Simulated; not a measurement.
# Pd2Te2, r2SCAN: a self-consistent calculation at fixed positions

Program: an electronic-structure code (development build), plane waves with its own PAW datasets. The cell is strained, with displaced atoms. It was generated, and needn't be a real material.

## Input

Lengths are in Å, energies in eV and positions fractional. Keys for the starting density, mixing and convergence are left out.

```yaml
crystal:
  lattice:
    - [2.086471, 3.541374, 0.18507]
    - [-2.042046, 3.515725, 0.15051]
    - [0.047209, 0.264665, 5.508522]
  atoms:
    - { symbol: Pd, position: [0.991308, 0.965551, 0.065725] }
    - { symbol: Pd, position: [0.969205, 0.014436, 0.505808] }
    - { symbol: Te, position: [0.378639, 0.271193, 0.268746] }
    - { symbol: Te, position: [0.682486, 0.699131, 0.716801] }
kpoints:
  mp_grid: { grid: [5, 5, 4], shift: [0.5, 0.5, 0.0] }
magnetization:
  spin_polarized: false
scf:
  occupations: { method: cold, width: 0.0561 }
  lower_state_search: "off"
hamiltonian:
  pseudopotentials: { kind: paw }
  xc: r2scan
basis:
  ecutwfc: 500
```

## Result

- Free energy: -27960.6303 eV per cell, -6990.1576 eV per atom (its zero depends on the PAW datasets)
- Energy extrapolated to zero smearing: -27960.6301 eV per cell
- Valence electrons: 68
- k-points at the start of the run: 51
- Spin: not polarised

Electrons near each atom are the smooth valence density's integral over a sphere (radii in Å: Pd 1.40, Te 1.40). The spheres may overlap, only waves up to 11 Å⁻¹ are summed, and the values aren't ionic charges.

| Atom | Electrons |
|---|---|
| Pd 1 | 17.58 |
| Pd 2 | 17.85 |
| Te 3 | 14.36 |
| Te 4 | 14.28 |

Long-wave Fourier components of the smooth valence density, as its integral over the cell times exp(-iG·r), in electrons:

| h k l | d, Å | Re | Im |
|---|---|---|---|
| 0 0 1 | 5.489 | -5.58 | -5.90 |
| 1 0 0 | 3.578 | 13.9 | 5.67 |
| 0 1 0 | 3.542 | 21.0 | 1.20 |
| 1 1 0 | 3.516 | 11.5 | 6.24 |
| 1 1 1 | 3.098 | 16.1 | -3.39 |
| 1 0 1 | 3.087 | -14.1 | -4.08 |
| 0 1 1 | 3.024 | -17.4 | -3.24 |
| 0 1 -1 | 2.931 | 16.1 | 8.27 |
| 1 0 -1 | 2.915 | 15.0 | -1.25 |
| 1 1 -1 | 2.841 | -13.5 | 7.12 |
| 0 0 2 | 2.745 | 1.85 | -10.3 |
| 1 1 2 | 2.271 | 21.8 | -4.44 |
| 1 0 2 | 2.246 | 26.1 | -6.12 |
| 0 1 2 | 2.206 | 22.4 | -5.02 |

This state isn't known to be the ground state.
